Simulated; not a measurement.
# Se4TiZr, a composed functional +U: a self-consistent calculation at fixed positions

Program: an electronic-structure code (development build), plane waves with its own PAW datasets. The cell is strained, with displaced atoms. It was generated, and needn't be a real material.

## Input

Lengths are in Å, energies in eV and positions fractional. Keys for the starting density, mixing and convergence are left out.

```yaml
crystal:
  lattice:
    - [6.099417, 0.050083, -0.014151]
    - [0.030124, 3.617227, -0.03788]
    - [-0.014383, -0.064011, 6.148814]
  atoms:
    - { symbol: Se, position: [0.228574, 0.954045, 0.304406] }
    - { symbol: Se, position: [0.732202, 0.0221, 0.702263] }
    - { symbol: Ti, position: [0.036221, 0.991711, 0.984843] }
    - { symbol: Se, position: [0.247976, 0.483575, 0.823451] }
    - { symbol: Se, position: [0.72469, 0.461542, 0.169629] }
    - { symbol: Zr, position: [0.04958, 0.4511, 0.465437] }
kpoints:
  mp_grid: { grid: [3, 5, 3], shift: [0.5, 0.5, 0.5] }
magnetization:
  spin_polarized: false
scf:
  occupations: { method: fermi_dirac, width: 0.1221 }
  lower_state_search: "off"
hamiltonian:
  pseudopotentials: { kind: paw }
  xc: { exchange: r2scan, correlation: pbe }
  hubbard:
    projectors: all-electron-ortho-atomic
    sites: [{ species: Ti, l: d, u: 4.72, j: 0.94 }]
basis:
  ecutwfc: 500
```

## Result

- Free energy: -28611.9573 eV per cell, -4768.6595 eV per atom (its zero depends on the PAW datasets)
- Energy extrapolated to zero smearing: -28611.9466 eV per cell
- Valence electrons: 88
- k-points at the start of the run: 23
- Spin: not polarised

Electrons near each atom are the smooth valence density's integral over a sphere (radii in Å: Se 1.40, Ti 1.40, Zr 1.40). The spheres may overlap, only waves up to 11 Å⁻¹ are summed, and the values aren't ionic charges.

| Atom | Electrons |
|---|---|
| Se 1 | 15.69 |
| Se 2 | 15.00 |
| Ti 3 | 10.96 |
| Se 4 | 15.37 |
| Se 5 | 15.01 |
| Zr 6 | 10.31 |

Eigenvalues of the Hubbard occupation matrices (for one spin):

- Ti 3 3d: 0.13 0.15 0.17 0.38 0.44

Long-wave Fourier components of the smooth valence density, as its integral over the cell times exp(-iG·r), in electrons:

| h k l | d, Å | Re | Im |
|---|---|---|---|
| 0 0 1 | 6.148 | 4.99 | -0.61 |
| 1 0 0 | 6.099 | 17.5 | -5.24 |
| 1 0 -1 | 4.339 | 2.01 | 3.27 |
| 1 0 1 | 4.320 | -1.92 | -0.63 |
| 0 1 0 | 3.616 | 1.16 | -4.12 |
| 0 1 -1 | 3.146 | -6.78 | -2.13 |
| 1 1 0 | 3.133 | 9.12 | 0.50 |
| 0 1 1 | 3.089 | -1.37 | 1.66 |
| 1 -1 0 | 3.088 | -2.25 | 1.30 |
| 0 0 2 | 3.074 | -17.8 | 4.23 |
| 2 0 0 | 3.049 | -31.5 | -15.8 |
| 1 1 -1 | 2.815 | 48.4 | 5.58 |
| 1 -1 1 | 2.777 | -24.8 | -2.57 |
| 1 1 1 | 2.769 | -24.5 | -7.64 |

This state isn't known to be the ground state.
